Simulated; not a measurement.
# Te4Rb4Au2, r2SCAN: a self-consistent calculation at fixed positions

Program: an electronic-structure code (development build), plane waves with its own PAW datasets. The cell is disordered. It was generated, and needn't be a real material.

## Input

Lengths are in Å, energies in eV and positions fractional. Keys for the starting density, mixing and convergence are left out.

```yaml
crystal:
  lattice:
    - [7.720995, -1.784792, 0.47452]
    - [2.248257, 6.370988, -1.720901]
    - [-0.298042, 0.160285, 7.777129]
  atoms:
    - { symbol: Te, position: [0.87719, 0.806212, 0.198442] }
    - { symbol: Te, position: [0.326947, 0.495, 0.711109] }
    - { symbol: Te, position: [0.579143, 0.692477, 0.541651] }
    - { symbol: Te, position: [0.597012, 0.703668, 0.929667] }
    - { symbol: Rb, position: [0.284047, 0.563733, 0.189782] }
    - { symbol: Rb, position: [0.846228, 0.310382, 0.134056] }
    - { symbol: Rb, position: [0.852648, 0.062624, 0.647017] }
    - { symbol: Rb, position: [0.490508, 0.069686, 0.318231] }
    - { symbol: Au, position: [0.924022, 0.583595, 0.675949] }
    - { symbol: Au, position: [0.121625, 0.264279, 0.437774] }
kpoints:
  mp_grid: { grid: [3, 3, 3], shift: [0.0, 0.0, 0.5] }
magnetization:
  spin_polarized: false
scf:
  occupations: { method: fermi_dirac, width: 0.017 }
  lower_state_search: "off"
hamiltonian:
  pseudopotentials: { kind: paw }
  xc: r2scan
basis:
  ecutwfc: 500
```

## Result

- Free energy: -67421.2233 eV per cell, -6742.1223 eV per atom (its zero depends on the PAW datasets)
- Energy extrapolated to zero smearing: -67421.2211 eV per cell
- Valence electrons: 138
- k-points at the start of the run: 14
- Spin: not polarised

Electrons near each atom are the smooth valence density's integral over a sphere (radii in Å: Te 1.40, Rb 1.40, Au 1.40). The spheres may overlap, only waves up to 11 Å⁻¹ are summed, and the values aren't ionic charges.

| Atom | Electrons |
|---|---|
| Te 1 | 14.11 |
| Te 2 | 14.02 |
| Te 3 | 14.04 |
| Te 4 | 14.05 |
| Rb 5 | 7.47 |
| Rb 6 | 7.47 |
| Rb 7 | 7.47 |
| Rb 8 | 7.50 |
| Au 9 | 17.69 |
| Au 10 | 17.82 |

Long-wave Fourier components of the smooth valence density, as its integral over the cell times exp(-iG·r), in electrons:

| h k l | d, Å | Re | Im |
|---|---|---|---|
| 1 0 0 | 7.897 | 7.10 | 13.1 |
| 0 0 1 | 7.550 | -23.9 | 5.45 |
| 0 1 0 | 6.733 | -30.8 | 21.6 |
| 0 1 -1 | 5.769 | 16.0 | 40.6 |
| 1 0 1 | 5.575 | -11.3 | 5.18 |
| 1 1 0 | 5.399 | -27.1 | -5.76 |
| 1 0 -1 | 5.347 | -6.92 | 18.5 |
| 1 -1 0 | 4.887 | 27.6 | 31.7 |
| 1 1 -1 | 4.784 | 11.7 | 4.60 |
| 1 -1 1 | 4.542 | -11.9 | -7.52 |
| 0 1 1 | 4.510 | -8.35 | -9.87 |
| 1 1 1 | 4.082 | 18.5 | 8.52 |
| 2 0 0 | 3.949 | 9.86 | 11.4 |
| 0 0 2 | 3.775 | -9.78 | -20.1 |

This state isn't known to be the ground state.
